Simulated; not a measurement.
# CuF, BLYP: a self-consistent calculation at fixed positions

Program: an electronic-structure code (development build), plane waves with its own PAW datasets. The cell is a known structure type with other elements put in, at an estimated volume. It was generated, and needn't be a real material.

## Input

Lengths are in Å, energies in eV and positions fractional. Keys for the starting density, mixing and convergence are left out.

```yaml
crystal:
  lattice:
    - [0.0, 2.23657491, 2.23657491]
    - [2.23657491, 0.0, 2.23657491]
    - [2.23657491, 2.23657491, 0.0]
  atoms:
    - { symbol: Cu, position: [0.25, 0.25, 0.25] }
    - { symbol: F, position: [0.0, 0.0, 0.0] }
kpoints:
  mp_grid: { grid: [7, 7, 7], shift: [0.0, 0.0, 0.0] }
magnetization:
  spin_polarized: false
scf:
  occupations: { method: gaussian, width: 0.2285 }
  lower_state_search: "off"
hamiltonian:
  pseudopotentials: { kind: paw }
  xc: blyp
basis:
  ecutwfc: 420
```

## Result

- Free energy: -7443.5452 eV per cell, -3721.7726 eV per atom (its zero depends on the PAW datasets)
- Energy extrapolated to zero smearing: -7443.5337 eV per cell
- Valence electrons: 26
- k-points at the start of the run: 20
- Spin: not polarised

Electrons near each atom are the smooth valence density's integral over a sphere (radii in Å: Cu 1.40, F 0.96). The spheres may overlap, only waves up to 11 Å⁻¹ are summed, and the values aren't ionic charges.

| Atom | Electrons |
|---|---|
| Cu 1 | 19.20 |
| F 2 | 6.81 |

Long-wave Fourier components of the smooth valence density, as its integral over the cell times exp(-iG·r), in electrons:

| h k l | d, Å | Re | Im |
|---|---|---|---|
| 0 0 1 | 2.583 | 4.95 | -13.6 |
| 0 1 0 | 2.583 | 4.95 | -13.6 |
| 1 0 0 | 2.583 | 4.95 | -13.6 |
| 1 1 1 | 2.583 | 4.95 | 13.6 |
| 0 1 1 | 2.237 | -8.03 | 0.00 |
| 1 0 1 | 2.237 | -8.03 | 0.00 |
| 1 1 0 | 2.237 | -8.03 | 0.00 |
| 0 1 -1 | 1.581 | 12.2 | 0.00 |
| 1 0 -1 | 1.581 | 12.2 | 0.00 |
| 1 1 2 | 1.581 | 12.2 | 0.00 |
| 1 -1 0 | 1.581 | 12.2 | 0.00 |
| 1 2 1 | 1.581 | 12.2 | 0.00 |
| 2 1 1 | 1.581 | 12.2 | 0.00 |
| 0 1 2 | 1.349 | 2.19 | 7.58 |

This state isn't known to be the ground state.
